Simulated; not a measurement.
# Sb4Nb2, PBE with spin-orbit coupling: a self-consistent calculation at fixed positions

Program: an electronic-structure code (development build), plane waves with its own PAW datasets. The cell is a known structure type with other elements put in, at an estimated volume. It was generated, and needn't be a real material.

## Input

Lengths are in Å, energies in eV and positions fractional. Keys for the starting density, mixing and convergence are left out.

```yaml
crystal:
  lattice:
    - [-3.355227, 3.355227, 2.885665]
    - [3.355227, -3.355227, 2.885665]
    - [3.355227, 3.355227, -2.885665]
  atoms:
    - { symbol: Sb, position: [0.65568, 0.15568, 0.81136] }
    - { symbol: Sb, position: [0.15568, 0.34432, 0.5] }
    - { symbol: Sb, position: [0.34432, 0.84432, 0.18864] }
    - { symbol: Sb, position: [0.84432, 0.65568, 0.5] }
    - { symbol: Nb, position: [0.25, 0.25, 0.0], spin: 1, spin_axis: [0.60416, 0.60416, -0.51961] }
    - { symbol: Nb, position: [0.75, 0.75, 0.0], spin: 1, spin_axis: [0.60416, 0.60416, -0.51961] }
kpoints:
  mp_grid: { grid: [4, 4, 4], shift: [0.5, 0.5, 0.5] }
magnetization:
  noncollinear: true
  spin_orbit: true
scf:
  occupations: { method: fermi_dirac }
hamiltonian:
  pseudopotentials: { kind: paw_fr }
  xc: pbe
basis:
  ecutwfc: 420
```

## Result

- Free energy: -35055.2220 eV per cell, -5842.5370 eV per atom (its zero depends on the PAW datasets)
- Energy extrapolated to zero smearing: -35055.1514 eV per cell
- Valence electrons: 86
- k-points at the start of the run: 20
- Spin: spinor wavefunctions, with every site's spin moment under 0.01 μB

Electrons near each atom are the smooth valence density's integral over a sphere (radii in Å: Sb 1.40, Nb 1.40). The spheres may overlap, only waves up to 11 Å⁻¹ are summed, and the values aren't ionic charges.

| Atom | Electrons |
|---|---|
| Sb 1 | 13.19 |
| Sb 2 | 13.19 |
| Sb 3 | 13.19 |
| Sb 4 | 13.19 |
| Nb 5 | 11.45 |
| Nb 6 | 11.45 |

Long-wave Fourier components of the smooth valence density, as the integral over the cell of the density times exp(-iG·r), in electrons:

| h k l | d, Å | Re | Im |
|---|---|---|---|
| 0 0 1 | 4.745 | 4.90 | 0.00 |
| 1 -1 0 | 4.745 | 4.90 | 0.00 |
| 1 -1 1 | 3.355 | 0.75 | 0.00 |
| 1 -1 -1 | 3.355 | 0.75 | 0.00 |
| 1 1 -1 | 2.886 | 21.3 | 0.00 |
| 0 1 1 | 2.663 | 24.5 | 0.00 |
| 0 1 -2 | 2.663 | -24.5 | 0.00 |
| 1 0 1 | 2.663 | -24.5 | 0.00 |
| 1 0 -2 | 2.663 | 24.5 | 0.00 |
| 1 -2 0 | 2.663 | -24.5 | 0.00 |
| 1 -2 1 | 2.663 | 24.5 | 0.00 |
| 2 -1 0 | 2.663 | 24.5 | 0.00 |
| 2 -1 -1 | 2.663 | -24.5 | 0.00 |
| 0 2 -1 | 2.466 | -19.7 | 0.00 |

This state isn't known to be the ground state.
